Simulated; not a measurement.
# Sn8Ru2Li2, PBE: a self-consistent calculation at fixed positions

Program: an electronic-structure code (development build), plane waves with its own PAW datasets. The cell is strained, with displaced atoms. It was generated, and needn't be a real material.

## Input

Lengths are in Å, energies in eV and positions fractional. Keys for the starting density, mixing and convergence are left out.

```yaml
crystal:
  lattice:
    - [-0.045868, 6.820702, 0.007516]
    - [6.847018, -0.045868, 0.038418]
    - [3.368193, 3.381082, -5.657562]
  atoms:
    - { symbol: Sn, position: [0.652891, 0.50789, 0.263617] }
    - { symbol: Sn, position: [0.519901, 0.987683, 0.216697] }
    - { symbol: Sn, position: [0.9855, 0.191707, 0.295344] }
    - { symbol: Sn, position: [0.231174, 0.685522, 0.263135] }
    - { symbol: Sn, position: [0.765297, 0.258008, 0.772448] }
    - { symbol: Sn, position: [0.9801, 0.752542, 0.806673] }
    - { symbol: Sn, position: [0.465934, 0.019494, 0.675681] }
    - { symbol: Sn, position: [0.331261, 0.478398, 0.750223] }
    - { symbol: Ru, position: [0.236345, 0.283845, 0.50558] }
    - { symbol: Ru, position: [0.788572, 0.73339, 0.495319] }
    - { symbol: Li, position: [0.898565, 0.008666, 0.042646] }
    - { symbol: Li, position: [0.536713, 0.468295, 0.955349] }
kpoints:
  mp_grid: { grid: [3, 3, 3], shift: [0.0, 0.0, 0.0] }
magnetization:
  spin_polarized: false
scf:
  occupations: { method: fermi_dirac }
  lower_state_search: "off"
hamiltonian:
  pseudopotentials: { kind: paw }
  xc: pbe
basis:
  ecutwfc: 420
```

## Result

- Free energy: -60358.5329 eV per cell, -5029.8777 eV per atom (its zero depends on the PAW datasets)
- Energy extrapolated to zero smearing: -60358.4311 eV per cell
- Valence electrons: 150
- k-points at the start of the run: 14
- Spin: not polarised

Electrons near each atom are the smooth valence density's integral over a sphere (radii in Å: Sn 1.40, Ru 1.40, Li 1.40). The spheres may overlap, only waves up to 11 Å⁻¹ are summed, and the values aren't ionic charges.

| Atom | Electrons |
|---|---|
| Sn 1 | 12.39 |
| Sn 2 | 12.44 |
| Sn 3 | 12.17 |
| Sn 4 | 12.36 |
| Sn 5 | 12.40 |
| Sn 6 | 12.20 |
| Sn 7 | 12.20 |
| Sn 8 | 12.23 |
| Ru 9 | 15.18 |
| Ru 10 | 14.93 |
| Li 11 | 3.13 |
| Li 12 | 3.04 |

Long-wave Fourier components of the smooth valence density, as its integral over the cell times exp(-iG·r), in electrons:

| h k l | d, Å | Re | Im |
|---|---|---|---|
| 0 1 0 | 5.893 | -5.20 | -2.09 |
| 1 0 0 | 5.853 | -5.65 | 2.65 |
| 1 0 1 | 5.841 | 0.24 | 6.06 |
| 0 1 1 | 5.835 | 8.02 | 2.30 |
| 0 0 1 | 5.680 | -25.2 | -1.19 |
| 1 -1 0 | 4.865 | 3.94 | 1.92 |
| 1 1 1 | 4.800 | 0.82 | -0.26 |
| 1 -1 1 | 3.707 | -7.70 | -2.92 |
| 1 1 0 | 3.684 | -8.39 | 8.82 |
| 1 -1 -1 | 3.683 | -27.2 | -2.22 |
| 1 1 2 | 3.649 | -33.6 | 18.0 |
| 0 2 1 | 3.423 | 5.31 | -3.85 |
| 2 0 1 | 3.410 | -4.11 | -5.83 |
| 0 1 -1 | 3.330 | -3.23 | 5.21 |

This state isn't known to be the ground state.
